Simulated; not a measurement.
# In2Co3S2, PBEsol: a self-consistent calculation at fixed positions

Program: an electronic-structure code (development build), plane waves with its own PAW datasets. The cell is strained, with displaced atoms. It was generated, and needn't be a real material.

## Input

Lengths are in Å, energies in eV and positions fractional. Keys for the starting density, mixing and convergence are left out.

```yaml
crystal:
  lattice:
    - [0.006364, -3.002688, 4.254449]
    - [2.466847, -1.544884, -4.215063]
    - [2.884879, 1.584814, 4.250874]
  atoms:
    - { symbol: In, position: [0.999779, 0.001828, 0.011807] }
    - { symbol: Co, position: [0.989978, 0.474291, 0.483994] }
    - { symbol: Co, position: [0.492796, 0.019676, 0.502335] }
    - { symbol: Co, position: [0.993367, 0.979927, 0.51024] }
    - { symbol: S, position: [0.723933, 0.262702, 0.821312] }
    - { symbol: S, position: [0.272681, 0.724062, 0.15484] }
    - { symbol: In, position: [0.506229, 0.477441, 0.484868] }
kpoints:
  mp_grid: { grid: [4, 4, 4], shift: [0.0, 0.0, 0.0] }
magnetization:
  spin_polarized: false
scf:
  occupations: { method: fermi_dirac, width: 0.0384 }
  lower_state_search: "off"
hamiltonian:
  pseudopotentials: { kind: paw }
  xc: pbesol
basis:
  ecutwfc: 420
```

## Result

- Free energy: -28101.9105 eV per cell, -4014.5586 eV per atom (its zero depends on the PAW datasets)
- Energy extrapolated to zero smearing: -28101.8961 eV per cell
- Valence electrons: 89
- k-points at the start of the run: 36
- Spin: not polarised

Electrons near each atom are the smooth valence density's integral over a sphere (radii in Å: In 1.40, Co 1.39, S 1.32). The spheres may overlap, only waves up to 11 Å⁻¹ are summed, and the values aren't ionic charges.

| Atom | Electrons |
|---|---|
| In 1 | 11.52 |
| Co 2 | 17.40 |
| Co 3 | 17.44 |
| Co 4 | 17.52 |
| S 5 | 5.82 |
| S 6 | 5.67 |
| In 7 | 11.73 |

Long-wave Fourier components of the smooth valence density, as its integral over the cell times exp(-iG·r), in electrons:

| h k l | d, Å | Re | Im |
|---|---|---|---|
| 0 0 1 | 4.478 | -40.0 | -1.67 |
| 1 0 0 | 4.291 | 13.3 | 1.25 |
| 1 -1 1 | 4.239 | 12.6 | 4.60 |
| 0 1 0 | 4.209 | 13.6 | -3.82 |
| 1 0 1 | 3.734 | -2.39 | -2.25 |
| 1 -1 0 | 3.722 | -2.68 | -3.42 |
| 0 1 -1 | 3.717 | -2.19 | 0.92 |
| 1 0 -1 | 2.705 | 4.99 | -0.73 |
| 1 -1 2 | 2.684 | 4.49 | -5.90 |
| 0 1 1 | 2.670 | 4.41 | 5.40 |
| 2 -1 1 | 2.603 | 5.50 | -1.31 |
| 1 1 0 | 2.588 | 5.38 | 1.06 |
| 1 -2 1 | 2.561 | 5.00 | 6.42 |
| 0 1 -2 | 2.306 | 7.94 | 3.38 |

This state isn't known to be the ground state.
